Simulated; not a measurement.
# URh3, r2SCAN: a self-consistent calculation at fixed positions

Program: an electronic-structure code (development build), plane waves with its own PAW datasets. The cell matches entry 1538854 of the Crystallography Open Database, at 1.016 times its volume per atom.

## Input

Lengths are in Å, energies in eV and positions fractional. Keys for the starting density, mixing and convergence are left out.

```yaml
crystal:
  lattice:
    - [4.01709079, 0.0, 0.0]
    - [0.0, 4.01709079, 0.0]
    - [0.0, 0.0, 4.01709079]
  atoms:
    - { symbol: U, position: [0.0, 0.0, 0.0] }
    - { symbol: Rh, position: [0.0, 0.5, 0.5] }
    - { symbol: Rh, position: [0.5, 0.0, 0.5] }
    - { symbol: Rh, position: [0.5, 0.5, 0.0] }
kpoints:
  mp_grid: { grid: [5, 5, 5], shift: [0.5, 0.5, 0.5] }
magnetization:
  spin_polarized: true
scf:
  occupations: { method: fermi_dirac }
hamiltonian:
  pseudopotentials: { kind: paw }
  xc: r2scan
basis:
  ecutwfc: 500
```

## Result

- Free energy: -33347.7108 eV per cell, -8336.9277 eV per atom (its zero depends on the PAW datasets)
- Energy extrapolated to zero smearing: -33347.6288 eV per cell
- Valence electrons: 65
- k-points at the start of the run: 10
- Spin: collinear
- Total spin moment of the cell: about 0.2 μB

Electrons near each atom are the smooth valence density's integral over a sphere (radii in Å: U 1.40, Rh 1.40). The spheres may overlap, only waves up to 11 Å⁻¹ are summed, and the values aren't ionic charges. The spin moments are the program's own, from other spheres that don't overlap.

| Atom | Electrons | Spin moment, μB |
|---|---|---|
| U 1 | 11.09 | 0.89 |
| Rh 2 | 16.44 | -0.29 |
| Rh 3 | 16.44 | -0.29 |
| Rh 4 | 16.44 | -0.29 |

Long-wave Fourier components of the smooth valence density, as the integral over the cell of the density times exp(-iG·r), in electrons:

| h k l | d, Å | Re | Im |
|---|---|---|---|
| 0 0 1 | 4.017 | -5.00 | 0.00 |
| 0 1 0 | 4.017 | -5.00 | 0.00 |
| 1 0 0 | 4.017 | -5.00 | 0.00 |
| 0 1 1 | 2.841 | -5.35 | 0.00 |
| 0 1 -1 | 2.841 | -5.35 | 0.00 |
| 1 0 1 | 2.841 | -5.35 | 0.00 |
| 1 0 -1 | 2.841 | -5.35 | 0.00 |
| 1 1 0 | 2.841 | -5.35 | 0.00 |
| 1 -1 0 | 2.841 | -5.35 | 0.00 |
| 1 1 1 | 2.319 | 27.6 | 0.00 |
| 1 1 -1 | 2.319 | 27.6 | 0.00 |
| 1 -1 1 | 2.319 | 27.6 | 0.00 |
| 1 -1 -1 | 2.319 | 27.6 | 0.00 |
| 0 0 2 | 2.009 | 22.0 | 0.00 |

This state isn't known to be the ground state. An open f shell has many self-consistent states, and a run often ends in a higher one.
